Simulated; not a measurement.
# Rh3Y, BLYP: a self-consistent calculation at fixed positions

Program: an electronic-structure code (development build), plane waves with its own PAW datasets. The cell is disordered. It was generated, and needn't be a real material.

## Input

Lengths are in Å, energies in eV and positions fractional. Keys for the starting density, mixing and convergence are left out.

```yaml
crystal:
  lattice:
    - [3.816644, 0.212909, 1.554982]
    - [0.284563, 4.250366, -0.336289]
    - [-0.433345, 0.290771, 4.28428]
  atoms:
    - { symbol: Rh, position: [0.339398, 0.804951, 0.253775] }
    - { symbol: Rh, position: [0.914559, 0.678426, 0.782709] }
    - { symbol: Rh, position: [0.155734, 0.151137, 0.859483] }
    - { symbol: "Y", position: [0.732592, 0.228506, 0.439685] }
kpoints:
  mp_grid: { grid: [5, 4, 4], shift: [0.5, 0.0, 0.5] }
magnetization:
  spin_polarized: false
scf:
  occupations: { method: fermi_dirac }
  lower_state_search: "off"
hamiltonian:
  pseudopotentials: { kind: paw }
  xc: blyp
basis:
  ecutwfc: 420
```

## Result

- Free energy: -23112.7773 eV per cell, -5778.1943 eV per atom (its zero depends on the PAW datasets)
- Energy extrapolated to zero smearing: -23112.6917 eV per cell
- Valence electrons: 62
- k-points at the start of the run: 40
- Spin: not polarised

Electrons near each atom are the smooth valence density's integral over a sphere (radii in Å: Rh 1.40, Y 1.40). The spheres may overlap, only waves up to 11 Å⁻¹ are summed, and the values aren't ionic charges.

| Atom | Electrons |
|---|---|
| Rh 1 | 16.32 |
| Rh 2 | 16.48 |
| Rh 3 | 16.62 |
| Y 4 | 9.19 |

Long-wave Fourier components of the smooth valence density, as its integral over the cell times exp(-iG·r), in electrons:

| h k l | d, Å | Re | Im |
|---|---|---|---|
| 0 1 0 | 4.254 | 7.50 | 6.53 |
| 0 0 1 | 4.133 | 4.08 | 7.24 |
| 1 0 0 | 3.939 | 10.6 | -8.17 |
| 1 0 1 | 3.377 | 0.88 | 11.2 |
| 1 1 0 | 3.033 | -1.02 | -11.4 |
| 0 1 -1 | 3.031 | -3.23 | 4.76 |
| 0 1 1 | 2.902 | 7.54 | -2.62 |
| 1 -1 0 | 2.766 | -3.69 | -7.94 |
| 1 1 1 | 2.703 | -13.5 | -23.8 |
| 1 -1 1 | 2.591 | 21.7 | 16.6 |
| 1 0 -1 | 2.514 | 10.2 | -23.9 |
| 1 1 -1 | 2.250 | -1.84 | 10.3 |
| 0 2 0 | 2.127 | -15.7 | -8.99 |
| 1 0 2 | 2.094 | -0.27 | 12.1 |

This state isn't known to be the ground state.
